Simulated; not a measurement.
# Rb2Cu5PdS4, PBE: a self-consistent calculation at fixed positions

Program: an electronic-structure code (development build), plane waves with its own PAW datasets. The cell is a crystal's, with a point defect. It was generated, and needn't be a real material.

## Input

Lengths are in Å, energies in eV and positions fractional. Keys for the starting density, mixing and convergence are left out.

```yaml
crystal:
  lattice:
    - [0.003215, 3.887792, -0.002756]
    - [7.32706, -1.937855, 0.003568]
    - [3.128768, 0.007995, -7.626751]
  atoms:
    - { symbol: Rb, position: [0.154108, 0.254935, 0.964269] }
    - { symbol: Rb, position: [0.895303, 0.735862, 0.046321] }
    - { symbol: Cu, position: [0.554176, 0.169608, 0.362128] }
    - { symbol: Cu, position: [0.399498, 0.826166, 0.634559] }
    - { symbol: Pd, position: [0.716401, 0.388209, 0.575856] }
    - { symbol: Cu, position: [0.300129, 0.610818, 0.434711] }
    - { symbol: Cu, position: [0.058728, 0.131481, 0.600027] }
    - { symbol: Cu, position: [0.906952, 0.870667, 0.392561] }
    - { symbol: S, position: [0.471265, 0.964995, 0.231616] }
    - { symbol: S, position: [0.505724, 0.019356, 0.757719] }
    - { symbol: S, position: [0.180969, 0.386254, 0.338759] }
    - { symbol: S, position: [0.80734, 0.624922, 0.677434] }
kpoints:
  mp_grid: { grid: [5, 3, 3], shift: [0.0, 0.5, 0.0] }
magnetization:
  spin_polarized: false
scf:
  occupations: { method: fermi_dirac }
  lower_state_search: "off"
hamiltonian:
  pseudopotentials: { kind: paw }
  xc: pbe
basis:
  ecutwfc: 420
```

## Result

- Free energy: -50245.9730 eV per cell, -4187.1644 eV per atom (its zero depends on the PAW datasets)
- Energy extrapolated to zero smearing: -50245.9099 eV per cell
- Valence electrons: 155
- k-points at the start of the run: 23
- Spin: not polarised

Electrons near each atom are the smooth valence density's integral over a sphere (radii in Å: Rb 1.40, Cu 1.40, Pd 1.40, S 1.32). The spheres may overlap, only waves up to 11 Å⁻¹ are summed, and the values aren't ionic charges.

| Atom | Electrons |
|---|---|
| Rb 1 | 7.49 |
| Rb 2 | 7.51 |
| Cu 3 | 18.71 |
| Cu 4 | 18.96 |
| Pd 5 | 17.60 |
| Cu 6 | 18.91 |
| Cu 7 | 18.87 |
| Cu 8 | 18.78 |
| S 9 | 5.56 |
| S 10 | 5.67 |
| S 11 | 5.59 |
| S 12 | 5.55 |

Long-wave Fourier components of the smooth valence density, as its integral over the cell times exp(-iG·r), in electrons:

| h k l | d, Å | Re | Im |
|---|---|---|---|
| 0 0 1 | 7.628 | -73.3 | -0.66 |
| 0 1 0 | 6.781 | 16.8 | 1.65 |
| 0 1 1 | 6.419 | -2.25 | -1.85 |
| 0 1 -1 | 4.319 | -4.46 | -0.51 |
| 0 1 2 | 4.043 | -15.4 | -0.33 |
| 0 0 2 | 3.814 | 20.7 | 0.16 |
| 1 0 0 | 3.738 | -4.61 | -4.45 |
| 1 -1 0 | 3.736 | -6.20 | 1.45 |
| 0 2 1 | 3.655 | -6.13 | 1.69 |
| 1 0 1 | 3.507 | 10.9 | 4.02 |
| 1 -1 -1 | 3.501 | 13.5 | -2.46 |
| 0 2 0 | 3.391 | -17.2 | -2.87 |
| 1 -1 1 | 3.227 | 3.96 | -7.86 |
| 1 0 -1 | 3.225 | 3.09 | -0.06 |

This state isn't known to be the ground state.
